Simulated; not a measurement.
# Cu4Ru2, a composed functional: a self-consistent calculation at fixed positions

Program: an electronic-structure code (development build), plane waves with its own PAW datasets. The cell is a known structure type with other elements put in, at an estimated volume. It was generated, and needn't be a real material.

## Input

Lengths are in Å, energies in eV and positions fractional. Keys for the starting density, mixing and convergence are left out.

```yaml
crystal:
  lattice:
    - [-2.695099, 2.695099, 2.401503]
    - [2.695099, -2.695099, 2.401503]
    - [2.695099, 2.695099, -2.401503]
  atoms:
    - { symbol: Cu, position: [0.665, 0.165, 0.83], spin: 0.7 }
    - { symbol: Cu, position: [0.165, 0.335, 0.5], spin: -0.7 }
    - { symbol: Cu, position: [0.335, 0.835, 0.17], spin: 0.7 }
    - { symbol: Cu, position: [0.835, 0.665, 0.5], spin: -0.7 }
    - { symbol: Ru, position: [0.25, 0.25, 0.0], spin: 1.4 }
    - { symbol: Ru, position: [0.75, 0.75, 0.0], spin: -1.4 }
  symmetry: { detect: false, time_reversal: true }
kpoints:
  mp_grid: { grid: [3, 3, 3], shift: [0, 0, 0] }
magnetization:
  spin_polarized: true
scf:
  occupations: { method: fermi_dirac }
hamiltonian:
  pseudopotentials: { kind: paw }
  xc:
    exchange: pbe
    correlation: pbe
    exx: { coeff: 0.224, omega: 0.295 }
basis:
  ecutwfc: 420
```

## Result

The hybrid ran on the mesh above. Its free energy and density were then corrected to a 5×5×5 mesh, by adding the change that a PBE run showed between the two meshes.

- Free energy: -38251.4187 eV per cell, -6375.2365 eV per atom (its zero depends on the PAW datasets)
- Valence electrons: 108
- k-points at the start of the run: 14
- Spin: collinear
- Total spin moment of the cell: about -0.7 μB

Electrons near each atom are the smooth valence density's integral over a sphere (radii in Å: Cu 1.40, Ru 1.40). The spheres may overlap, only waves up to 11 Å⁻¹ are summed, and the values aren't ionic charges. The spin moments are the program's own, from other spheres that don't overlap.

| Atom | Electrons | Spin moment, μB |
|---|---|---|
| Cu 1 | 19.17 | -0.03 |
| Cu 2 | 19.17 | -0.03 |
| Cu 3 | 19.17 | -0.03 |
| Cu 4 | 19.17 | -0.03 |
| Ru 5 | 15.97 | -0.23 |
| Ru 6 | 15.97 | -0.23 |

Long-wave Fourier components of the smooth valence density, as its integral over the cell times exp(-iG·r), in electrons:

| h k l | d, Å | Re | Im |
|---|---|---|---|
| 0 0 1 | 3.811 | 6.63 | 0.00 |
| 1 -1 0 | 3.811 | 6.63 | 0.00 |
| 1 -1 1 | 2.695 | -9.40 | 0.00 |
| 1 -1 -1 | 2.695 | -9.40 | 0.00 |
| 1 1 -1 | 2.401 | 36.6 | 0.00 |
| 0 1 1 | 2.154 | 36.4 | 0.00 |
| 0 1 -2 | 2.154 | -36.4 | 0.00 |
| 1 0 1 | 2.154 | -36.4 | 0.00 |
| 1 0 -2 | 2.154 | 36.4 | 0.00 |
| 1 -2 0 | 2.154 | -36.4 | 0.00 |
| 1 -2 1 | 2.154 | 36.4 | 0.00 |
| 2 -1 0 | 2.154 | 36.4 | 0.00 |
| 2 -1 -1 | 2.154 | -36.4 | 0.00 |
| 0 2 -1 | 2.032 | -23.8 | 0.00 |

This state isn't known to be the ground state.
